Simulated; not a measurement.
# Fe2O2Br2, a composed functional: a self-consistent calculation at fixed positions

Program: an electronic-structure code (development build), plane waves with its own PAW datasets. The cell is a known structure type with other elements put in, at an estimated volume. It was generated, and needn't be a real material.

## Input

Lengths are in Å, energies in eV and positions fractional. Keys for the starting density, mixing and convergence are left out.

```yaml
crystal:
  lattice:
    - [3.868627, 0.0, 0.0]
    - [0.0, 3.236708, 0.0]
    - [0.0, 0.0, 8.372177]
  atoms:
    - { symbol: Fe, position: [0.25, 0.25, 0.102], spin: 4.0 }
    - { symbol: Fe, position: [0.75, 0.75, 0.898], spin: 4.0 }
    - { symbol: O, position: [0.25, 0.75, 0.965], spin: 0.0 }
    - { symbol: O, position: [0.75, 0.25, 0.035], spin: 0.0 }
    - { symbol: Br, position: [0.25, 0.75, 0.32], spin: 0.0 }
    - { symbol: Br, position: [0.75, 0.25, 0.68], spin: 0.0 }
kpoints:
  mp_grid: { grid: [5, 6, 2], shift: [0, 0, 0] }
magnetization:
  spin_polarized: true
scf:
  occupations: { method: fermi_dirac }
hamiltonian:
  pseudopotentials: { kind: paw }
  xc:
    exchange: hjs_pbesol
    correlation: pbesol
    exx: { coeff: 0.267, omega: 0.293 }
basis:
  ecutwfc: 420
```

## Result

- Free energy: -15546.7264 eV per cell, -2591.1211 eV per atom (its zero depends on the PAW datasets)
- Energy extrapolated to zero smearing: -15546.7263 eV per cell
- Valence electrons: 58
- k-points at the start of the run: 24
- Spin: collinear
- Total spin moment of the cell: about 10.0 μB

Electrons near each atom are the smooth valence density's integral over a sphere (radii in Å: Fe 1.40, O 0.95, Br 1.40). The spheres may overlap, only waves up to 11 Å⁻¹ are summed, and the values aren't ionic charges. The spin moments are the program's own, from other spheres that don't overlap.

| Atom | Electrons | Spin moment, μB |
|---|---|---|
| Fe 1 | 15.74 | 3.94 |
| Fe 2 | 15.74 | 3.94 |
| O 3 | 5.80 | 0.42 |
| O 4 | 5.80 | 0.42 |
| Br 5 | 6.19 | 0.20 |
| Br 6 | 6.19 | 0.20 |

Long-wave Fourier components of the smooth valence density, as its integral over the cell times exp(-iG·r), in electrons:

| h k l | d, Å | Re | Im |
|---|---|---|---|
| 0 0 1 | 8.372 | 30.1 | 0.00 |
| 0 0 2 | 4.186 | 11.0 | 0.00 |
| 1 0 1 | 3.512 | -18.9 | 0.00 |
| 1 0 -1 | 3.512 | 18.9 | 0.00 |
| 0 1 1 | 3.019 | -10.0 | 0.00 |
| 0 1 -1 | 3.019 | 10.0 | 0.00 |
| 1 0 2 | 2.841 | -13.2 | 0.00 |
| 1 0 -2 | 2.841 | 13.2 | 0.00 |
| 0 0 3 | 2.791 | 4.17 | 0.00 |
| 0 1 2 | 2.561 | -25.9 | 0.00 |
| 0 1 -2 | 2.561 | 25.9 | 0.00 |
| 1 1 0 | 2.482 | -8.33 | 0.00 |
| 1 -1 0 | 2.482 | 8.33 | 0.00 |
| 1 1 1 | 2.380 | -9.44 | 0.00 |

This state isn't known to be the ground state.
